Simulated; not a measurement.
# Hf10Te6, r2SCAN: a self-consistent calculation at fixed positions

Program: an electronic-structure code (development build), plane waves with its own PAW datasets. The cell is a known structure type with other elements put in, at an estimated volume. It was generated, and needn't be a real material.

## Input

Lengths are in Å, energies in eV and positions fractional. Keys for the starting density, mixing and convergence are left out.

```yaml
crystal:
  lattice:
    - [4.315805, 7.475189, 0.0]
    - [-4.315805, 7.475189, 0.0]
    - [0.0, 0.0, 6.15444]
  atoms:
    - { symbol: Hf, position: [0.3333, 0.3334, 0.0] }
    - { symbol: Hf, position: [0.6666, 0.6667, 0.5] }
    - { symbol: Hf, position: [0.6667, 0.6666, 0.0] }
    - { symbol: Hf, position: [0.3334, 0.3333, 0.5] }
    - { symbol: Te, position: [0.61, 0.39, 0.25] }
    - { symbol: Te, position: [0.61, 0.0, 0.75] }
    - { symbol: Te, position: [0.0, 0.61, 0.25] }
    - { symbol: Te, position: [0.39, 0.61, 0.75] }
    - { symbol: Te, position: [0.39, 0.0, 0.25] }
    - { symbol: Te, position: [0.0, 0.39, 0.75] }
    - { symbol: Hf, position: [0.25, 0.75, 0.25] }
    - { symbol: Hf, position: [0.25, 0.0, 0.75] }
    - { symbol: Hf, position: [0.0, 0.25, 0.25] }
    - { symbol: Hf, position: [0.75, 0.25, 0.75] }
    - { symbol: Hf, position: [0.75, 0.0, 0.25] }
    - { symbol: Hf, position: [0.0, 0.75, 0.75] }
kpoints:
  mp_grid: { grid: [3, 3, 3], shift: [0.0, 0.0, 0.0] }
magnetization:
  spin_polarized: false
scf:
  occupations: { method: gaussian, width: 0.012 }
  lower_state_search: "off"
hamiltonian:
  pseudopotentials: { kind: paw }
  xc: r2scan
basis:
  ecutwfc: 500
```

## Result

- Free energy: -199301.7342 eV per cell, -12456.3584 eV per atom (its zero depends on the PAW datasets)
- Energy extrapolated to zero smearing: -199301.7332 eV per cell
- Valence electrons: 356
- k-points at the start of the run: 10
- Spin: not polarised

Electrons near each atom are the smooth valence density's integral over a sphere (radii in Å: Hf 1.40, Te 1.40). The spheres may overlap, only waves up to 11 Å⁻¹ are summed, and the values aren't ionic charges.

| Atom | Electrons |
|---|---|
| Hf 1 | 23.93 |
| Hf 2 | 23.93 |
| Hf 3 | 23.93 |
| Hf 4 | 23.93 |
| Te 5 | 14.22 |
| Te 6 | 14.22 |
| Te 7 | 14.22 |
| Te 8 | 14.22 |
| Te 9 | 14.22 |
| Te 10 | 14.22 |
| Hf 11 | 23.73 |
| Hf 12 | 23.73 |
| Hf 13 | 23.73 |
| Hf 14 | 23.73 |
| Hf 15 | 23.73 |
| Hf 16 | 23.73 |

Long-wave Fourier components of the smooth valence density, as its integral over the cell times exp(-iG·r), in electrons:

| h k l | d, Å | Re | Im |
|---|---|---|---|
| 1 0 0 | 7.475 | -15.6 | 0.00 |
| 0 1 0 | 7.475 | -15.6 | 0.00 |
| 1 1 0 | 7.475 | -15.6 | 0.00 |
| 0 1 1 | 4.751 | -0.02 | 0.00 |
| 0 1 -1 | 4.751 | -0.02 | 0.00 |
| 1 0 1 | 4.751 | 0.02 | 0.00 |
| 1 0 -1 | 4.751 | 0.02 | 0.00 |
| 1 -1 0 | 4.316 | 9.81 | 0.00 |
| 2 1 0 | 4.316 | 9.81 | 0.00 |
| 1 2 0 | 4.316 | 9.81 | 0.00 |
| 2 0 0 | 3.738 | -48.2 | 0.00 |
| 0 2 0 | 3.738 | -48.2 | 0.00 |
| 2 2 0 | 3.738 | -48.2 | 0.00 |
| 1 -1 1 | 3.534 | 28.3 | 0.00 |

This state isn't known to be the ground state.
